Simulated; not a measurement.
# RhTi, a composed functional: a self-consistent calculation at fixed positions

Program: an electronic-structure code (development build), plane waves with its own PAW datasets. The cell is a known structure type with other elements put in, at an estimated volume. It was generated, and needn't be a real material.

## Input

Lengths are in Å, energies in eV and positions fractional. Keys for the starting density, mixing and convergence are left out.

```yaml
crystal:
  lattice:
    - [2.939091, 0.0, 0.0]
    - [0.0, 2.939091, 0.0]
    - [0.0, 0.0, 3.462601]
  atoms:
    - { symbol: Rh, position: [0.0, 0.0, 0.0] }
    - { symbol: Ti, position: [0.5, 0.5, 0.5] }
kpoints:
  mp_grid: { grid: [6, 6, 5], shift: [0.5, 0.5, 0.0] }
magnetization:
  spin_polarized: false
scf:
  occupations: { method: fermi_dirac }
  lower_state_search: "off"
hamiltonian:
  pseudopotentials: { kind: paw }
  xc: { exchange: slater, correlation: vwn5 }
basis:
  ecutwfc: 420
```

## Result

- Free energy: -8731.1754 eV per cell, -4365.5877 eV per atom (its zero depends on the PAW datasets)
- Energy extrapolated to zero smearing: -8731.1429 eV per cell
- Valence electrons: 29
- k-points at the start of the run: 18
- Spin: not polarised

Electrons near each atom are the smooth valence density's integral over a sphere (radii in Å: Rh 1.40, Ti 1.40). The spheres may overlap, only waves up to 11 Å⁻¹ are summed, and the values aren't ionic charges.

| Atom | Electrons |
|---|---|
| Rh 1 | 16.40 |
| Ti 2 | 11.07 |

Long-wave Fourier components of the smooth valence density, as its integral over the cell times exp(-iG·r), in electrons:

| h k l | d, Å | Re | Im |
|---|---|---|---|
| 0 0 1 | 3.463 | 3.83 | 0.00 |
| 0 1 0 | 2.939 | 3.37 | 0.00 |
| 1 0 0 | 2.939 | 3.37 | 0.00 |
| 0 1 1 | 2.241 | 13.3 | 0.00 |
| 0 1 -1 | 2.241 | 13.3 | 0.00 |
| 1 0 1 | 2.241 | 13.3 | 0.00 |
| 1 0 -1 | 2.241 | 13.3 | 0.00 |
| 1 1 0 | 2.078 | 12.0 | 0.00 |
| 1 -1 0 | 2.078 | 12.0 | 0.00 |
| 1 1 1 | 1.782 | 1.34 | 0.00 |
| 1 1 -1 | 1.782 | 1.34 | 0.00 |
| 1 -1 1 | 1.782 | 1.34 | 0.00 |
| 1 -1 -1 | 1.782 | 1.34 | 0.00 |
| 0 0 2 | 1.731 | 8.99 | 0.00 |

This state isn't known to be the ground state.
